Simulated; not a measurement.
# Se2InMn2, a composed functional: a self-consistent calculation at fixed positions

Program: an electronic-structure code (development build), plane waves with its own PAW datasets. The cell is a known structure type with other elements put in, at an estimated volume. It was generated, and needn't be a real material.

## Input

Lengths are in Å, energies in eV and positions fractional. Keys for the starting density, mixing and convergence are left out.

```yaml
crystal:
  lattice:
    - [0.0, 3.884341, 0.0]
    - [3.884341, 0.0, 0.0]
    - [1.94217, 1.94217, -6.700188]
  atoms:
    - { symbol: Se, position: [0.36, 0.36, 0.28] }
    - { symbol: Se, position: [0.64, 0.64, 0.72] }
    - { symbol: In, position: [0.0, 0.0, 0.0] }
    - { symbol: Mn, position: [0.75, 0.25, 0.5], spin: 4.5 }
    - { symbol: Mn, position: [0.25, 0.75, 0.5], spin: -4.5 }
kpoints:
  mp_grid: { grid: [5, 5, 3], shift: [0, 0, 0] }
magnetization:
  spin_polarized: true
scf:
  occupations: { method: fermi_dirac }
hamiltonian:
  pseudopotentials: { kind: paw }
  xc:
    exchange: hjs_pbesol
    correlation: pbesol
    exx: { coeff: 0.173, omega: 0.183 }
basis:
  ecutwfc: 420
```

## Result

- Free energy: -24159.5463 eV per cell, -4831.9093 eV per atom (its zero depends on the PAW datasets)
- Energy extrapolated to zero smearing: -24159.5018 eV per cell
- Valence electrons: 75
- k-points at the start of the run: 24
- Spin: collinear
- Total spin moment of the cell: about 0.0 μB

Electrons near each atom are the smooth valence density's integral over a sphere (radii in Å: Se 1.40, In 1.40, Mn 1.40). The spheres may overlap, only waves up to 11 Å⁻¹ are summed, and the values aren't ionic charges. The spin moments are the program's own, from other spheres that don't overlap.

| Atom | Electrons | Spin moment, μB |
|---|---|---|
| Se 1 | 15.30 | 0.00 |
| Se 2 | 15.30 | 0.00 |
| In 3 | 11.27 | 0.00 |
| Mn 4 | 14.55 | 3.73 |
| Mn 5 | 14.55 | -3.73 |

Long-wave Fourier components of the smooth valence density, as its integral over the cell times exp(-iG·r), in electrons:

| h k l | d, Å | Re | Im |
|---|---|---|---|
| 0 0 1 | 6.700 | -21.6 | 0.00 |
| 0 1 0 | 3.731 | -6.80 | 0.00 |
| 0 1 1 | 3.731 | -6.80 | 0.00 |
| 1 0 0 | 3.731 | -6.80 | 0.00 |
| 1 0 1 | 3.731 | -6.80 | 0.00 |
| 0 0 2 | 3.350 | 8.70 | 0.00 |
| 0 1 2 | 2.931 | 26.2 | 0.00 |
| 0 1 -1 | 2.931 | 26.2 | 0.00 |
| 1 0 2 | 2.931 | 26.2 | 0.00 |
| 1 0 -1 | 2.931 | 26.2 | 0.00 |
| 1 -1 0 | 2.747 | 7.93 | 0.00 |
| 1 1 1 | 2.747 | 7.93 | 0.00 |
| 1 1 0 | 2.541 | 21.3 | 0.00 |
| 1 1 2 | 2.541 | 21.3 | 0.00 |

This state isn't known to be the ground state.
